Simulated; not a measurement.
# Ba2Sb4, PBE0: a self-consistent calculation at fixed positions

Program: an electronic-structure code (development build), plane waves with its own PAW datasets. The cell is strained, with displaced atoms. It was generated, and needn't be a real material.

## Input

Lengths are in Å, energies in eV and positions fractional. Keys for the starting density, mixing and convergence are left out.

```yaml
crystal:
  lattice:
    - [5.182046, 0.045192, -0.021036]
    - [0.038033, 4.392959, 0.123042]
    - [-1.928622, 0.244463, 9.406518]
  atoms:
    - { symbol: Ba, position: [0.410382, 0.253038, 0.284947] }
    - { symbol: Ba, position: [0.569122, 0.739671, 0.728712] }
    - { symbol: Sb, position: [0.848313, 0.238936, 0.029147] }
    - { symbol: Sb, position: [0.197849, 0.742684, 0.972376] }
    - { symbol: Sb, position: [0.060518, 0.232984, 0.589422] }
    - { symbol: Sb, position: [0.933095, 0.741629, 0.392431] }
kpoints:
  mp_grid: { grid: [3, 3, 1], shift: [0, 0, 0] }
magnetization:
  spin_polarized: false
scf:
  occupations: { method: fermi_dirac }
hamiltonian:
  pseudopotentials: { kind: paw }
  xc: pbe0
basis:
  ecutwfc: 420
```

## Result

The hybrid ran on the mesh above. Its free energy and density were then corrected to a 4×4×2 mesh, by adding the change that a PBE run showed between the two meshes.

- Free energy: -37863.0113 eV per cell, -6310.5019 eV per atom (its zero depends on the PAW datasets)
- Valence electrons: 80
- k-points at the start of the run: 5
- Spin: not polarised

Electrons near each atom are the smooth valence density's integral over a sphere (radii in Å: Ba 1.40, Sb 1.40). The spheres may overlap, only waves up to 11 Å⁻¹ are summed, and the values aren't ionic charges.

| Atom | Electrons |
|---|---|
| Ba 1 | 7.37 |
| Ba 2 | 7.36 |
| Sb 3 | 13.04 |
| Sb 4 | 13.06 |
| Sb 5 | 13.12 |
| Sb 6 | 13.11 |

Long-wave Fourier components of the smooth valence density, as the integral over the cell of the density times exp(-iG·r), in electrons:

| h k l | d, Å | Re | Im |
|---|---|---|---|
| 0 0 1 | 9.388 | 1.77 | -1.32 |
| 1 0 0 | 5.071 | 22.0 | -1.93 |
| 1 0 -1 | 4.903 | -8.59 | 0.72 |
| 0 0 2 | 4.694 | 18.2 | 1.66 |
| 0 1 0 | 4.387 | 0.43 | 0.04 |
| 1 0 1 | 4.121 | -1.71 | -2.92 |
| 0 1 1 | 4.063 | -1.67 | 1.74 |
| 0 1 -1 | 3.892 | 0.86 | 0.63 |
| 1 0 -2 | 3.864 | 22.9 | -0.67 |
| 1 1 0 | 3.365 | 6.78 | -2.57 |
| 0 1 2 | 3.298 | -21.2 | -4.00 |
| 1 -1 -1 | 3.272 | -8.45 | 3.68 |
| 1 -1 0 | 3.272 | -4.64 | 3.10 |
| 1 1 -1 | 3.267 | 7.42 | -2.53 |

This state isn't known to be the ground state.
